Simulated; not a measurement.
# La2Co2AlC, a composed functional: a self-consistent calculation at fixed positions

Program: an electronic-structure code (development build), plane waves with its own PAW datasets. The cell matches entry 7713548 of the Crystallography Open Database, at 1.020 times its volume per atom.

## Input

Lengths are in Å, energies in eV and positions fractional. Keys for the starting density, mixing and convergence are left out.

```yaml
crystal:
  lattice:
    - [-2.105899, 3.078294, 4.575591]
    - [4.211799, 0.0, 0.0]
    - [2.105899, 3.078294, -4.575591]
  atoms:
    - { symbol: La, position: [0.18923, 0.68923, 0.81077], spin: 0.0 }
    - { symbol: La, position: [0.81077, 0.31077, 0.18923], spin: 0.0 }
    - { symbol: Co, position: [0.29332, 0.0, 0.29332], spin: 3.0 }
    - { symbol: Co, position: [0.70668, 0.0, 0.70668], spin: -3.0 }
    - { symbol: Al, position: [0.5, 0.5, 0.5], spin: 0.0 }
    - { symbol: C, position: [0.0, 0.0, 0.0], spin: 0.0 }
kpoints:
  mp_grid: { grid: [4, 5, 4], shift: [0, 0, 0] }
magnetization:
  spin_polarized: true
scf:
  occupations: { method: fermi_dirac, width: 0.0186 }
hamiltonian:
  pseudopotentials: { kind: paw }
  xc:
    exchange: pbe
    correlation: pbe
    exx: { coeff: 0.154, omega: 0.293 }
basis:
  ecutwfc: 420
```

## Result

- Free energy: -23545.3322 eV per cell, -3924.2220 eV per atom (its zero depends on the PAW datasets)
- Energy extrapolated to zero smearing: -23545.3299 eV per cell
- Valence electrons: 63
- k-points at the start of the run: 27
- Spin: collinear
- Total spin moment of the cell: about 0.0 μB

Electrons near each atom are the smooth valence density's integral over a sphere (radii in Å: La 1.40, Co 1.39, Al 1.40, C 1.06). The spheres may overlap, only waves up to 11 Å⁻¹ are summed, and the values aren't ionic charges. The spin moments are the program's own, from other spheres that don't overlap.

| Atom | Electrons | Spin moment, μB |
|---|---|---|
| La 1 | 8.18 | 0.00 |
| La 2 | 8.18 | 0.00 |
| Co 3 | 17.11 | 1.14 |
| Co 4 | 17.11 | -1.14 |
| Al 5 | 2.28 | 0.00 |
| C 6 | 3.92 | 0.00 |

Long-wave Fourier components of the smooth valence density, as its integral over the cell times exp(-iG·r), in electrons:

| h k l | d, Å | Re | Im |
|---|---|---|---|
| 0 0 1 | 5.108 | -1.06 | 0.00 |
| 1 0 0 | 5.108 | -1.06 | 0.00 |
| 1 0 -1 | 4.576 | 24.8 | 0.00 |
| 1 -1 -1 | 3.826 | 25.7 | 0.00 |
| 0 1 0 | 3.826 | 25.7 | 0.00 |
| 0 1 1 | 3.476 | -13.7 | 0.00 |
| 1 -1 0 | 3.476 | -13.7 | 0.00 |
| 1 0 1 | 3.078 | -10.5 | 0.00 |
| 0 1 -1 | 2.768 | 1.01 | 0.00 |
| 1 1 0 | 2.768 | 1.01 | 0.00 |
| 1 -1 -2 | 2.768 | 1.02 | 0.00 |
| 2 -1 -1 | 2.768 | 1.02 | 0.00 |
| 1 0 -2 | 2.733 | -10.7 | 0.00 |
| 2 0 -1 | 2.733 | -10.7 | 0.00 |

This state isn't known to be the ground state.
